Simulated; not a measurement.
# Ce2Ge2Cd2S8, PBE: a self-consistent calculation at fixed positions

Program: an electronic-structure code (development build), plane waves with its own PAW datasets. The cell is a known structure type with other elements put in, then strained and with its atoms displaced. It was generated, and needn't be a real material.

## Input

Lengths are in Å, energies in eV and positions fractional. Keys for the starting density, mixing and convergence are left out.

```yaml
crystal:
  lattice:
    - [-10.112862, 0.012869, -0.008646]
    - [0.009086, -5.021782, 3.175213]
    - [-0.00367, 5.009484, 3.155755]
  atoms:
    - { symbol: Ce, position: [0.002559, 0.967065, 0.979426] }
    - { symbol: Ce, position: [0.47448, 0.02822, 0.040433] }
    - { symbol: Ge, position: [0.728393, 0.739393, 0.285314] }
    - { symbol: Ge, position: [0.262463, 0.27691, 0.707238] }
    - { symbol: Cd, position: [0.744571, 0.405302, 0.717282] }
    - { symbol: Cd, position: [0.267686, 0.702695, 0.414487] }
    - { symbol: S, position: [0.950814, 0.534223, 0.067737] }
    - { symbol: S, position: [0.077502, 0.060316, 0.535992] }
    - { symbol: S, position: [0.56972, 0.568017, 0.110943] }
    - { symbol: S, position: [0.402601, 0.061775, 0.52234] }
    - { symbol: S, position: [0.744133, 0.111548, 0.282144] }
    - { symbol: S, position: [0.228624, 0.310511, 0.141495] }
    - { symbol: S, position: [0.748381, 0.755115, 0.652554] }
    - { symbol: S, position: [0.241063, 0.720006, 0.824988] }
kpoints:
  mp_grid: { grid: [2, 4, 4], shift: [0.5, 0.0, 0.5] }
magnetization:
  spin_polarized: false
scf:
  occupations: { method: fermi_dirac, width: 0.0231 }
  lower_state_search: "off"
hamiltonian:
  pseudopotentials: { kind: paw }
  xc: pbe
basis:
  ecutwfc: 420
```

## Result

- Free energy: -45473.8499 eV per cell, -3248.1321 eV per atom (its zero depends on the PAW datasets)
- Energy extrapolated to zero smearing: -45473.8210 eV per cell
- Valence electrons: 140
- k-points at the start of the run: 16
- Spin: not polarised

Electrons near each atom are the smooth valence density's integral over a sphere (radii in Å: Ce 1.40, Ge 1.40, Cd 1.40, S 1.32). The spheres may overlap, only waves up to 11 Å⁻¹ are summed, and the values aren't ionic charges.

| Atom | Electrons |
|---|---|
| Ce 1 | 9.24 |
| Ce 2 | 9.28 |
| Ge 3 | 13.70 |
| Ge 4 | 13.58 |
| Cd 5 | 18.89 |
| Cd 6 | 19.08 |
| S 7 | 5.21 |
| S 8 | 5.36 |
| S 9 | 5.65 |
| S 10 | 5.84 |
| S 11 | 5.45 |
| S 12 | 5.49 |
| S 13 | 5.57 |
| S 14 | 5.46 |

Long-wave Fourier components of the smooth valence density, as its integral over the cell times exp(-iG·r), in electrons:

| h k l | d, Å | Re | Im |
|---|---|---|---|
| 1 0 0 | 10.113 | -3.94 | -3.61 |
| 0 1 0 | 5.363 | -4.63 | 8.61 |
| 0 0 1 | 5.345 | -7.48 | 3.44 |
| 2 0 0 | 5.056 | -48.2 | 1.05 |
| 0 1 -1 | 5.016 | -22.6 | 1.87 |
| 1 -1 0 | 4.744 | 2.75 | -10.2 |
| 1 1 0 | 4.733 | -1.32 | -10.7 |
| 1 0 -1 | 4.725 | 2.49 | 3.94 |
| 1 0 1 | 4.725 | 4.74 | 14.1 |
| 1 -1 1 | 4.498 | 26.1 | -3.61 |
| 1 1 -1 | 4.489 | -20.7 | -2.15 |
| 2 -1 0 | 3.684 | 26.7 | 8.94 |
| 2 1 0 | 3.674 | 29.5 | -3.97 |
| 2 0 -1 | 3.673 | 34.9 | 7.93 |

This state isn't known to be the ground state.
